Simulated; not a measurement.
# Zn2C2O6, a composed functional: a self-consistent calculation at fixed positions

Program: an electronic-structure code (development build), plane waves with its own PAW datasets. The cell is a slab in vacuum. It was generated, and needn't be a real material.

## Input

Lengths are in Å, energies in eV and positions fractional. Keys for the starting density, mixing and convergence are left out.

```yaml
crystal:
  lattice:
    - [4.533775, 0.0, 0.0]
    - [-1.992057, -5.232632, 0.0]
    - [0.0, 0.0, 19.93059101]
  atoms:
    - { symbol: Zn, position: [0.868532, 0.079466, 0.47471564] }
    - { symbol: Zn, position: [0.154506, 0.684579, 0.57258012] }
    - { symbol: C, position: [0.198375, 0.777786, 0.42750376] }
    - { symbol: C, position: [0.519246, 0.383076, 0.52846528] }
    - { symbol: O, position: [0.481531, 0.779019, 0.42648008] }
    - { symbol: O, position: [0.087101, 0.818654, 0.4817233] }
    - { symbol: O, position: [0.63679, 0.924506, 0.56482345] }
    - { symbol: O, position: [0.227018, 0.39343, 0.52100553] }
    - { symbol: O, position: [0.59664, 0.319041, 0.47269797] }
    - { symbol: O, position: [0.651365, 0.44337, 0.57351992] }
kpoints:
  mp_grid: { grid: [4, 4, 1], shift: [0.5, 0.0, 0.0] }
magnetization:
  spin_polarized: false
scf:
  occupations: { method: methfessel_paxton, width: 0.0198 }
  lower_state_search: "off"
hamiltonian:
  pseudopotentials: { kind: paw }
  xc:
    exchange: { pbe: { weight: 1.0, kappa: 0.741, mu: 0.1154 } }
    correlation: lyp
efield:
  axis: 3
  dipole_correction: true
basis:
  ecutwfc: 420
```

## Result

- Free energy: -10380.8334 eV per cell, -1038.0833 eV per atom (its zero depends on the PAW datasets)
- Energy extrapolated to zero smearing: -10380.8334 eV per cell
- Valence electrons: 68
- k-points at the start of the run: 8
- Spin: not polarised

Electrons near each atom are the smooth valence density's integral over a sphere (radii in Å: Zn 1.40, C 1.06, O 0.95). The spheres may overlap, only waves up to 11 Å⁻¹ are summed, and the values aren't ionic charges.

| Atom | Electrons |
|---|---|
| Zn 1 | 11.26 |
| Zn 2 | 11.15 |
| C 3 | 5.11 |
| C 4 | 6.98 |
| O 5 | 5.80 |
| O 6 | 5.96 |
| O 7 | 5.39 |
| O 8 | 5.87 |
| O 9 | 5.97 |
| O 10 | 6.30 |

Long-wave Fourier components of the smooth valence density, as its integral over the cell times exp(-iG·r), in electrons:

| h k l | d, Å | Re | Im |
|---|---|---|---|
| 0 0 1 | 19.931 | -63.6 | 3.77 |
| 0 0 2 | 9.965 | 51.6 | -6.38 |
| 0 0 3 | 6.644 | -35.0 | 6.99 |
| 0 1 0 | 5.233 | -0.47 | 7.88 |
| 0 1 1 | 5.061 | -0.63 | -11.1 |
| 0 1 -1 | 5.061 | 0.82 | -1.21 |
| 0 0 4 | 4.983 | 17.6 | -5.32 |
| 0 1 2 | 4.633 | 2.40 | 10.5 |
| 0 1 -2 | 4.633 | -0.53 | -7.47 |
| 1 0 0 | 4.237 | -0.80 | -0.21 |
| 1 0 1 | 4.144 | 0.74 | 0.33 |
| 1 0 -1 | 4.144 | -0.26 | -0.44 |
| 0 1 3 | 4.111 | -4.45 | -6.87 |
| 0 1 -3 | 4.111 | -0.13 | 16.1 |

This state isn't known to be the ground state.
